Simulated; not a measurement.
# Sr4Ir2O8, PBE: a self-consistent calculation at fixed positions

Program: an electronic-structure code (development build), plane waves with its own PAW datasets. The cell is a known structure type with other elements put in, at an estimated volume. It was generated, and needn't be a real material.

## Input

Lengths are in Å, energies in eV and positions fractional. Keys for the starting density, mixing and convergence are left out.

```yaml
crystal:
  lattice:
    - [3.830931, 3.830931, 0.0]
    - [-3.830931, 3.830931, 0.0]
    - [1.915466, 1.915466, -6.32048]
  atoms:
    - { symbol: Sr, position: [0.356, 0.0, 0.288], spin: 0.0 }
    - { symbol: Sr, position: [0.856, 0.5, 0.288], spin: 0.0 }
    - { symbol: Sr, position: [0.144, 0.5, 0.712], spin: 0.0 }
    - { symbol: Sr, position: [0.644, 0.0, 0.712], spin: 0.0 }
    - { symbol: Ir, position: [0.0, 0.0, 0.0], spin: 1.0 }
    - { symbol: Ir, position: [0.5, 0.5, 0.0], spin: 1.0 }
    - { symbol: O, position: [0.25, 0.25, 0.0], spin: 0.0 }
    - { symbol: O, position: [0.75, 0.75, 0.0], spin: 0.0 }
    - { symbol: O, position: [0.25, 0.75, 0.0], spin: 0.0 }
    - { symbol: O, position: [0.75, 0.25, 0.0], spin: 0.0 }
    - { symbol: O, position: [0.157, 0.0, 0.686], spin: 0.0 }
    - { symbol: O, position: [0.657, 0.5, 0.686], spin: 0.0 }
    - { symbol: O, position: [0.343, 0.5, 0.314], spin: 0.0 }
    - { symbol: O, position: [0.843, 0.0, 0.314], spin: 0.0 }
kpoints:
  mp_grid: { grid: [4, 4, 3], shift: [0.0, 0.0, 0.5] }
magnetization:
  spin_polarized: true
scf:
  occupations: { method: fermi_dirac }
hamiltonian:
  pseudopotentials: { kind: paw }
  xc: pbe
basis:
  ecutwfc: 420
```

## Result

- Free energy: -42593.5920 eV per cell, -3042.3994 eV per atom (its zero depends on the PAW datasets)
- Energy extrapolated to zero smearing: -42593.4840 eV per cell
- Valence electrons: 122
- k-points at the start of the run: 21
- Spin: collinear, with every site's spin moment under 0.01 μB

Electrons near each atom are the smooth valence density's integral over a sphere (radii in Å: Sr 1.40, Ir 1.40, O 0.95). The spheres may overlap, only waves up to 11 Å⁻¹ are summed, and the values aren't ionic charges.

| Atom | Electrons |
|---|---|
| Sr 1 | 8.11 |
| Sr 2 | 8.11 |
| Sr 3 | 8.11 |
| Sr 4 | 8.11 |
| Ir 5 | 17.04 |
| Ir 6 | 17.04 |
| O 7 | 5.86 |
| O 8 | 5.86 |
| O 9 | 5.86 |
| O 10 | 5.86 |
| O 11 | 5.69 |
| O 12 | 5.69 |
| O 13 | 5.69 |
| O 14 | 5.69 |

Long-wave Fourier components of the smooth valence density, as its integral over the cell times exp(-iG·r), in electrons:

| h k l | d, Å | Re | Im |
|---|---|---|---|
| 0 0 1 | 6.321 | 35.6 | 0.00 |
| 1 -1 0 | 3.666 | 19.9 | 0.00 |
| 1 -1 1 | 3.666 | 19.9 | 0.00 |
| 1 1 0 | 3.666 | 19.9 | 0.00 |
| 1 1 1 | 3.666 | 19.9 | 0.00 |
| 0 0 2 | 3.160 | 8.23 | 0.00 |
| 1 1 2 | 2.834 | 17.0 | 0.00 |
| 1 -1 2 | 2.834 | 17.0 | 0.00 |
| 1 -1 -1 | 2.834 | 17.0 | 0.00 |
| 1 1 -1 | 2.834 | 17.0 | 0.00 |
| 0 2 0 | 2.709 | 34.1 | 0.00 |
| 2 0 1 | 2.709 | 34.1 | 0.00 |
| 0 2 1 | 2.490 | -9.26 | 0.00 |
| 0 2 -1 | 2.490 | -9.26 | 0.00 |

This state isn't known to be the ground state.
